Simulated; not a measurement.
# Si2Al2Sr3, PBE: a self-consistent calculation at fixed positions

Program: an electronic-structure code (development build), plane waves with its own PAW datasets. The cell matches entry 7221268 of the Crystallography Open Database, at 1.007 times its volume per atom.

## Input

Lengths are in Å, energies in eV and positions fractional. Keys for the starting density, mixing and convergence are left out.

```yaml
crystal:
  lattice:
    - [0.0, 0.0, 4.836054]
    - [4.079324, 0.0, 0.0]
    - [2.039662, 9.517253, -2.418027]
  atoms:
    - { symbol: Si, position: [0.361, 0.639, 0.722] }
    - { symbol: Si, position: [0.639, 0.361, 0.278] }
    - { symbol: Al, position: [0.434, 0.066, 0.868] }
    - { symbol: Al, position: [0.566, 0.934, 0.132] }
    - { symbol: Sr, position: [0.0, 0.5, 0.0] }
    - { symbol: Sr, position: [0.185, 0.815, 0.37] }
    - { symbol: Sr, position: [0.815, 0.185, 0.63] }
kpoints:
  mp_grid: { grid: [4, 5, 2], shift: [0.0, 0.0, 0.5] }
magnetization:
  spin_polarized: false
scf:
  occupations: { method: fermi_dirac }
  lower_state_search: "off"
hamiltonian:
  pseudopotentials: { kind: paw }
  xc: pbe
basis:
  ecutwfc: 420
```

## Result

- Free energy: -12982.0467 eV per cell, -1854.5781 eV per atom (its zero depends on the PAW datasets)
- Energy extrapolated to zero smearing: -12982.0036 eV per cell
- Valence electrons: 44
- k-points at the start of the run: 20
- Spin: not polarised

Electrons near each atom are the smooth valence density's integral over a sphere (radii in Å: Si 1.40, Al 1.40, Sr 1.40). The spheres may overlap, only waves up to 11 Å⁻¹ are summed, and the values aren't ionic charges.

| Atom | Electrons |
|---|---|
| Si 1 | 3.29 |
| Si 2 | 3.29 |
| Al 3 | 2.22 |
| Al 4 | 2.22 |
| Sr 5 | 8.06 |
| Sr 6 | 8.06 |
| Sr 7 | 8.06 |

Long-wave Fourier components of the smooth valence density, as its integral over the cell times exp(-iG·r), in electrons:

| h k l | d, Å | Re | Im |
|---|---|---|---|
| 0 0 1 | 9.517 | -1.04 | 0.00 |
| 0 0 2 | 4.759 | 0.95 | 0.00 |
| 1 0 0 | 4.687 | 6.25 | 0.00 |
| 1 0 -1 | 4.687 | 6.25 | 0.00 |
| 0 1 0 | 3.989 | -1.64 | 0.00 |
| 0 1 1 | 3.989 | -1.64 | 0.00 |
| 1 0 1 | 3.846 | -2.55 | 0.00 |
| 1 0 -2 | 3.846 | -2.56 | 0.00 |
| 0 1 2 | 3.431 | -11.9 | 0.00 |
| 0 1 -1 | 3.431 | -11.9 | 0.00 |
| 0 0 3 | 3.172 | 13.1 | 0.00 |
| 1 1 0 | 3.118 | 6.14 | 0.00 |
| 1 -1 -1 | 3.118 | 6.14 | 0.00 |
| 1 0 2 | 2.991 | 14.0 | 0.00 |

This state isn't known to be the ground state.
